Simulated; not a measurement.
# V6Pb2, r2SCAN: a self-consistent calculation at fixed positions

Program: an electronic-structure code (development build), plane waves with its own PAW datasets. The cell is a known structure type with other elements put in, at an estimated volume. It was generated, and needn't be a real material.

## Input

Lengths are in Å, energies in eV and positions fractional. Keys for the starting density, mixing and convergence are left out.

```yaml
crystal:
  lattice:
    - [5.099681, 0.0, 0.0]
    - [0.0, 5.099681, 0.0]
    - [0.0, 0.0, 5.099681]
  atoms:
    - { symbol: V, position: [0.25, 0.0, 0.5] }
    - { symbol: V, position: [0.5, 0.75, 0.0] }
    - { symbol: V, position: [0.75, 0.0, 0.5] }
    - { symbol: V, position: [0.5, 0.25, 0.0] }
    - { symbol: V, position: [0.0, 0.5, 0.75] }
    - { symbol: V, position: [0.0, 0.5, 0.25] }
    - { symbol: Pb, position: [0.0, 0.0, 0.0] }
    - { symbol: Pb, position: [0.5, 0.5, 0.5] }
kpoints:
  mp_grid: { grid: [4, 4, 4], shift: [0.5, 0.5, 0.5] }
magnetization:
  spin_polarized: false
scf:
  occupations: { method: fermi_dirac }
  lower_state_search: "off"
hamiltonian:
  pseudopotentials: { kind: paw }
  xc: r2scan
basis:
  ecutwfc: 500
```

## Result

- Free energy: -41342.6191 eV per cell, -5167.8274 eV per atom (its zero depends on the PAW datasets)
- Energy extrapolated to zero smearing: -41342.4552 eV per cell
- Valence electrons: 106
- k-points at the start of the run: 4
- Spin: not polarised

Electrons near each atom are the smooth valence density's integral over a sphere (radii in Å: V 1.40, Pb 1.40). The spheres may overlap, only waves up to 11 Å⁻¹ are summed, and the values aren't ionic charges.

| Atom | Electrons |
|---|---|
| V 1 | 12.14 |
| V 2 | 12.14 |
| V 3 | 12.14 |
| V 4 | 12.14 |
| V 5 | 12.14 |
| V 6 | 12.14 |
| Pb 7 | 12.44 |
| Pb 8 | 12.44 |

Long-wave Fourier components of the smooth valence density, as its integral over the cell times exp(-iG·r), in electrons:

| h k l | d, Å | Re | Im |
|---|---|---|---|
| 0 1 1 | 3.606 | -1.06 | 0.00 |
| 0 1 -1 | 3.606 | -1.06 | 0.00 |
| 1 0 1 | 3.606 | -1.06 | 0.00 |
| 1 0 -1 | 3.606 | -1.06 | 0.00 |
| 1 1 0 | 3.606 | -1.06 | 0.00 |
| 1 -1 0 | 3.606 | -1.06 | 0.00 |
| 0 0 2 | 2.550 | 27.1 | 0.00 |
| 0 2 0 | 2.550 | 27.1 | 0.00 |
| 2 0 0 | 2.550 | 27.1 | 0.00 |
| 0 1 2 | 2.281 | 26.0 | 0.00 |
| 0 1 -2 | 2.281 | 26.0 | 0.00 |
| 0 2 1 | 2.281 | -26.0 | 0.00 |
| 0 2 -1 | 2.281 | -26.0 | 0.00 |
| 1 0 2 | 2.281 | -26.0 | 0.00 |

This state isn't known to be the ground state.
